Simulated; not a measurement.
# Zn2Co4O8, PBE +U: a self-consistent calculation at fixed positions

Program: an electronic-structure code (development build), plane waves with its own PAW datasets. The cell is a known structure type with other elements put in, at an estimated volume. It was generated, and needn't be a real material.

## Input

Lengths are in Å, energies in eV and positions fractional. Keys for the starting density, mixing and convergence are left out.

```yaml
crystal:
  lattice:
    - [0.0, 4.13671164, 4.13671164]
    - [4.13671164, 0.0, 4.13671164]
    - [4.13671164, 4.13671164, 0.0]
  atoms:
    - { symbol: Zn, position: [0.125, 0.125, 0.125] }
    - { symbol: Zn, position: [0.875, 0.875, 0.875] }
    - { symbol: Co, position: [0.5, 0.5, 0.5] }
    - { symbol: Co, position: [0.0, 0.5, 0.5] }
    - { symbol: Co, position: [0.5, 0.5, 0.0] }
    - { symbol: Co, position: [0.5, 0.0, 0.5] }
    - { symbol: O, position: [0.2616, 0.2616, 0.2616] }
    - { symbol: O, position: [0.2848, 0.7384, 0.7384] }
    - { symbol: O, position: [0.2616, 0.2616, 0.7152] }
    - { symbol: O, position: [0.7384, 0.2848, 0.7384] }
    - { symbol: O, position: [0.7152, 0.2616, 0.2616] }
    - { symbol: O, position: [0.7384, 0.7384, 0.7384] }
    - { symbol: O, position: [0.2616, 0.7152, 0.2616] }
    - { symbol: O, position: [0.7384, 0.7384, 0.2848] }
kpoints:
  mp_grid: { grid: [4, 4, 4], shift: [0.0, 0.0, 0.0] }
magnetization:
  spin_polarized: true
scf:
  occupations: { method: fermi_dirac, width: 0.0257 }
hamiltonian:
  pseudopotentials: { kind: paw }
  xc: pbe
  hubbard:
    projectors: all-electron-ortho-atomic
    sites: [{ species: Co, l: d, u_eff: 6.17 }]
basis:
  ecutwfc: 420
```

## Result

- Free energy: -31667.0517 eV per cell, -2261.9323 eV per atom (its zero depends on the PAW datasets)
- Energy extrapolated to zero smearing: -31667.0517 eV per cell
- Valence electrons: 140
- k-points at the start of the run: 8
- Spin: collinear, with every site's spin moment under 0.01 μB

Electrons near each atom are the smooth valence density's integral over a sphere (radii in Å: Zn 1.40, Co 1.39, O 0.95). The spheres may overlap, only waves up to 11 Å⁻¹ are summed, and the values aren't ionic charges.

| Atom | Electrons |
|---|---|
| Zn 1 | 11.79 |
| Zn 2 | 11.79 |
| Co 3 | 17.28 |
| Co 4 | 17.28 |
| Co 5 | 17.28 |
| Co 6 | 17.28 |
| O 7 | 5.69 |
| O 8 | 5.69 |
| O 9 | 5.69 |
| O 10 | 5.69 |
| O 11 | 5.69 |
| O 12 | 5.69 |
| O 13 | 5.69 |
| O 14 | 5.69 |

Long-wave Fourier components of the smooth valence density, as its integral over the cell times exp(-iG·r), in electrons:

| h k l | d, Å | Re | Im |
|---|---|---|---|
| 0 0 1 | 4.777 | -19.8 | 0.00 |
| 0 1 0 | 4.777 | -19.8 | 0.00 |
| 1 0 0 | 4.777 | -19.8 | 0.00 |
| 1 1 1 | 4.777 | 19.8 | 0.00 |
| 0 1 -1 | 2.925 | 17.3 | 0.00 |
| 1 0 -1 | 2.925 | 17.3 | 0.00 |
| 1 1 2 | 2.925 | -17.3 | 0.00 |
| 1 2 1 | 2.925 | -17.3 | 0.00 |
| 1 -1 0 | 2.925 | 17.3 | 0.00 |
| 2 1 1 | 2.925 | -17.3 | 0.00 |
| 0 1 2 | 2.494 | -32.0 | 0.00 |
| 0 2 1 | 2.494 | -32.0 | 0.00 |
| 1 0 2 | 2.494 | -32.0 | 0.00 |
| 1 1 -1 | 2.494 | 32.0 | 0.00 |

This state isn't known to be the ground state.
